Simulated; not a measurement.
# O2S6Na6P2, PBE: a self-consistent calculation at fixed positions

Program: an electronic-structure code (development build), plane waves with its own PAW datasets. The cell matches entry 1533013 of the Crystallography Open Database, at 1.021 times its volume per atom.

## Input

Lengths are in Å, energies in eV and positions fractional. Keys for the starting density, mixing and convergence are left out.

```yaml
crystal:
  lattice:
    - [4.788395, 5.81339, 0.0]
    - [4.788395, -5.81339, 0.0]
    - [0.0, 0.0, -5.973649]
  atoms:
    - { symbol: O, position: [0.803, 0.197, 0.3886] }
    - { symbol: O, position: [0.197, 0.803, 0.8886] }
    - { symbol: S, position: [0.6191, 0.3809, 0.7279] }
    - { symbol: S, position: [0.3809, 0.6191, 0.2279] }
    - { symbol: Na, position: [0.315, 0.0834, 0.7505] }
    - { symbol: Na, position: [0.685, 0.9166, 0.2505] }
    - { symbol: Na, position: [0.9166, 0.685, 0.7505] }
    - { symbol: Na, position: [0.0834, 0.315, 0.2505] }
    - { symbol: S, position: [0.6894, 0.9548, 0.7747] }
    - { symbol: S, position: [0.3106, 0.0452, 0.2747] }
    - { symbol: S, position: [0.0452, 0.3106, 0.7747] }
    - { symbol: S, position: [0.9548, 0.6894, 0.2747] }
    - { symbol: P, position: [0.794, 0.206, 0.645] }
    - { symbol: P, position: [0.206, 0.794, 0.145] }
    - { symbol: Na, position: [0.3684, 0.6316, 0.7062] }
    - { symbol: Na, position: [0.6316, 0.3684, 0.2062] }
kpoints:
  mp_grid: { grid: [3, 3, 3], shift: [0.5, 0.5, 0.0] }
magnetization:
  spin_polarized: false
scf:
  occupations: { method: fermi_dirac }
  lower_state_search: "off"
hamiltonian:
  pseudopotentials: { kind: paw }
  xc: pbe
basis:
  ecutwfc: 420
```

## Result

- Free energy: -16991.8979 eV per cell, -1061.9936 eV per atom (its zero depends on the PAW datasets)
- Energy extrapolated to zero smearing: -16991.8979 eV per cell
- Valence electrons: 112
- k-points at the start of the run: 8
- Spin: not polarised

Electrons near each atom are the smooth valence density's integral over a sphere (radii in Å: O 0.95, S 1.32, Na 1.40, P 1.39). The spheres may overlap, only waves up to 11 Å⁻¹ are summed, and the values aren't ionic charges.

| Atom | Electrons |
|---|---|
| O 1 | 5.89 |
| O 2 | 5.89 |
| S 3 | 5.46 |
| S 4 | 5.46 |
| Na 5 | 8.29 |
| Na 6 | 8.29 |
| Na 7 | 8.29 |
| Na 8 | 8.29 |
| S 9 | 5.47 |
| S 10 | 5.47 |
| S 11 | 5.47 |
| S 12 | 5.47 |
| P 13 | 6.56 |
| P 14 | 6.56 |
| Na 15 | 8.26 |
| Na 16 | 8.26 |

Long-wave Fourier components of the smooth valence density, as the integral over the cell of the density times exp(-iG·r), in electrons:

| h k l | d, Å | Re | Im |
|---|---|---|---|
| 0 1 0 | 7.392 | 1.10 | 0.00 |
| 1 0 0 | 7.392 | 1.10 | 0.00 |
| 1 -1 0 | 5.813 | -13.9 | 0.00 |
| 1 1 0 | 4.788 | 5.62 | 0.00 |
| 0 1 1 | 4.646 | -7.68 | 8.28 |
| 0 1 -1 | 4.646 | 7.68 | 8.28 |
| 1 0 1 | 4.646 | 7.68 | -8.28 |
| 1 0 -1 | 4.646 | -7.68 | -8.28 |
| 1 -1 1 | 4.166 | 9.52 | -7.28 |
| 1 -1 -1 | 4.166 | -9.52 | -7.28 |
| 0 2 0 | 3.696 | -14.2 | 0.00 |
| 2 0 0 | 3.696 | -14.2 | 0.00 |
| 1 -2 0 | 3.593 | -5.92 | 0.00 |
| 2 -1 0 | 3.593 | -5.92 | 0.00 |

This state isn't known to be the ground state.
